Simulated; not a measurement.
# Br2Pt5S4P, PBEsol: a self-consistent calculation at fixed positions

Program: an electronic-structure code (development build), plane waves with its own PAW datasets. The cell is a known structure type with other elements put in, then strained and with its atoms displaced. It was generated, and needn't be a real material.

## Input

Lengths are in Å, energies in eV and positions fractional. Keys for the starting density, mixing and convergence are left out.

```yaml
crystal:
  lattice:
    - [-7.234422, 0.000848, 0.000135]
    - [-0.000114, -0.000784, 6.110629]
    - [-0.000694, 5.441025, 3.054616]
  atoms:
    - { symbol: Br, position: [0.500948, 0.29618, 0.656845] }
    - { symbol: Br, position: [0.504006, 0.942613, 0.346582] }
    - { symbol: Pt, position: [0.783354, 0.674792, 0.396477] }
    - { symbol: Pt, position: [0.218751, 0.057002, 0.624833] }
    - { symbol: Pt, position: [0.213184, 0.688393, 0.383446] }
    - { symbol: Pt, position: [0.779262, 0.061114, 0.621304] }
    - { symbol: S, position: [0.996161, 0.120593, 0.303682] }
    - { symbol: S, position: [0.003136, 0.417207, 0.710327] }
    - { symbol: Pt, position: [0.497991, 0.401037, 0.001453] }
    - { symbol: S, position: [0.777188, 0.65225, 0.988785] }
    - { symbol: S, position: [0.222533, 0.65835, 0.995511] }
    - { symbol: P, position: [0.008696, 0.462544, 0.006447] }
kpoints:
  mp_grid: { grid: [3, 4, 4], shift: [0.0, 0.0, 0.5] }
magnetization:
  spin_polarized: false
scf:
  occupations: { method: cold, width: 0.0412 }
  lower_state_search: "off"
hamiltonian:
  pseudopotentials: { kind: paw }
  xc: pbesol
basis:
  ecutwfc: 420
```

## Result

- Free energy: -71666.9361 eV per cell, -5972.2447 eV per atom (its zero depends on the PAW datasets)
- Energy extrapolated to zero smearing: -71666.9372 eV per cell
- Valence electrons: 133
- k-points at the start of the run: 24
- Spin: not polarised

Electrons near each atom are the smooth valence density's integral over a sphere (radii in Å: Br 1.40, Pt 1.40, S 1.32, P 1.39). The spheres may overlap, only waves up to 11 Å⁻¹ are summed, and the values aren't ionic charges.

| Atom | Electrons |
|---|---|
| Br 1 | 6.16 |
| Br 2 | 6.16 |
| Pt 3 | 16.82 |
| Pt 4 | 16.85 |
| Pt 5 | 16.82 |
| Pt 6 | 16.87 |
| S 7 | 5.56 |
| S 8 | 5.58 |
| Pt 9 | 16.85 |
| S 10 | 5.52 |
| S 11 | 5.65 |
| P 12 | 6.03 |

Long-wave Fourier components of the smooth valence density, as its integral over the cell times exp(-iG·r), in electrons:

| h k l | d, Å | Re | Im |
|---|---|---|---|
| 1 0 0 | 7.234 | 1.25 | -0.10 |
| 0 0 1 | 5.441 | -25.9 | 2.23 |
| 0 1 0 | 5.329 | -2.43 | 5.85 |
| 0 1 1 | 5.328 | -3.67 | 3.36 |
| 1 0 1 | 4.349 | -15.9 | -1.51 |
| 1 0 -1 | 4.348 | -14.8 | -1.33 |
| 1 -1 0 | 4.291 | 6.00 | -10.9 |
| 1 1 0 | 4.290 | 7.44 | 9.40 |
| 1 1 1 | 4.290 | 7.25 | 9.05 |
| 1 -1 -1 | 4.290 | 7.09 | -9.00 |
| 2 0 0 | 3.617 | -23.4 | -0.93 |
| 0 1 -1 | 3.120 | -43.9 | -24.0 |
| 0 1 2 | 3.119 | -46.9 | -20.0 |
| 0 2 1 | 3.055 | -1.85 | 46.0 |

This state isn't known to be the ground state.
